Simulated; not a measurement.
# Cu4S4Hg6, r2SCAN: a self-consistent calculation at fixed positions

Program: an electronic-structure code (development build), plane waves with its own PAW datasets. The cell is a known structure type with other elements put in, at an estimated volume. It was generated, and needn't be a real material.

## Input

Lengths are in Å, energies in eV and positions fractional. Keys for the starting density, mixing and convergence are left out.

```yaml
crystal:
  lattice:
    - [-4.116882, 4.116882, 4.116882]
    - [4.116882, -4.116882, 4.116882]
    - [4.116882, 4.116882, -4.116882]
  atoms:
    - { symbol: Cu, position: [0.08, 0.08, 0.08] }
    - { symbol: Cu, position: [0.5, 0.0, 0.42] }
    - { symbol: Cu, position: [0.42, 0.5, 0.0] }
    - { symbol: Cu, position: [0.0, 0.42, 0.5] }
    - { symbol: S, position: [0.576, 0.576, 0.576] }
    - { symbol: S, position: [0.5, 0.0, 0.924] }
    - { symbol: S, position: [0.924, 0.5, 0.0] }
    - { symbol: S, position: [0.0, 0.924, 0.5] }
    - { symbol: Hg, position: [0.25, 0.578, 0.328] }
    - { symbol: Hg, position: [0.75, 0.922, 0.172] }
    - { symbol: Hg, position: [0.328, 0.25, 0.578] }
    - { symbol: Hg, position: [0.172, 0.75, 0.922] }
    - { symbol: Hg, position: [0.578, 0.328, 0.25] }
    - { symbol: Hg, position: [0.922, 0.172, 0.75] }
kpoints:
  mp_grid: { grid: [3, 3, 3], shift: [0.5, 0.5, 0.5] }
magnetization:
  spin_polarized: false
scf:
  occupations: { method: fermi_dirac }
  lower_state_search: "off"
hamiltonian:
  pseudopotentials: { kind: paw }
  xc: r2scan
basis:
  ecutwfc: 500
```

## Result

- Free energy: -113108.0315 eV per cell, -8079.1451 eV per atom (its zero depends on the PAW datasets)
- Energy extrapolated to zero smearing: -113107.9443 eV per cell
- Valence electrons: 220
- k-points at the start of the run: 4
- Spin: not polarised

Electrons near each atom are the smooth valence density's integral over a sphere (radii in Å: Cu 1.40, S 1.32, Hg 1.40). The spheres may overlap, only waves up to 11 Å⁻¹ are summed, and the values aren't ionic charges.

| Atom | Electrons |
|---|---|
| Cu 1 | 18.40 |
| Cu 2 | 18.40 |
| Cu 3 | 18.40 |
| Cu 4 | 18.40 |
| S 5 | 5.37 |
| S 6 | 5.37 |
| S 7 | 5.37 |
| S 8 | 5.37 |
| Hg 9 | 18.75 |
| Hg 10 | 18.75 |
| Hg 11 | 18.75 |
| Hg 12 | 18.75 |
| Hg 13 | 18.75 |
| Hg 14 | 18.75 |

Long-wave Fourier components of the smooth valence density, as its integral over the cell times exp(-iG·r), in electrons:

| h k l | d, Å | Re | Im |
|---|---|---|---|
| 0 0 1 | 5.822 | 0.00 | -26.8 |
| 0 1 0 | 5.822 | 0.00 | -26.8 |
| 0 1 -1 | 5.822 | 0.00 | 26.8 |
| 1 0 0 | 5.822 | 0.00 | -26.8 |
| 1 0 -1 | 5.822 | 0.00 | -26.8 |
| 1 -1 0 | 5.822 | 0.00 | 26.8 |
| 1 1 -1 | 4.117 | 26.7 | 0.00 |
| 1 -1 1 | 4.117 | 26.7 | 0.00 |
| 1 -1 -1 | 4.117 | 26.7 | 0.00 |
| 0 1 1 | 3.361 | 14.2 | 21.4 |
| 0 1 -2 | 3.361 | 14.2 | 21.4 |
| 0 2 -1 | 3.361 | -14.2 | 21.4 |
| 1 0 1 | 3.361 | 14.2 | 21.4 |
| 1 0 -2 | 3.361 | -14.2 | -21.4 |

This state isn't known to be the ground state.
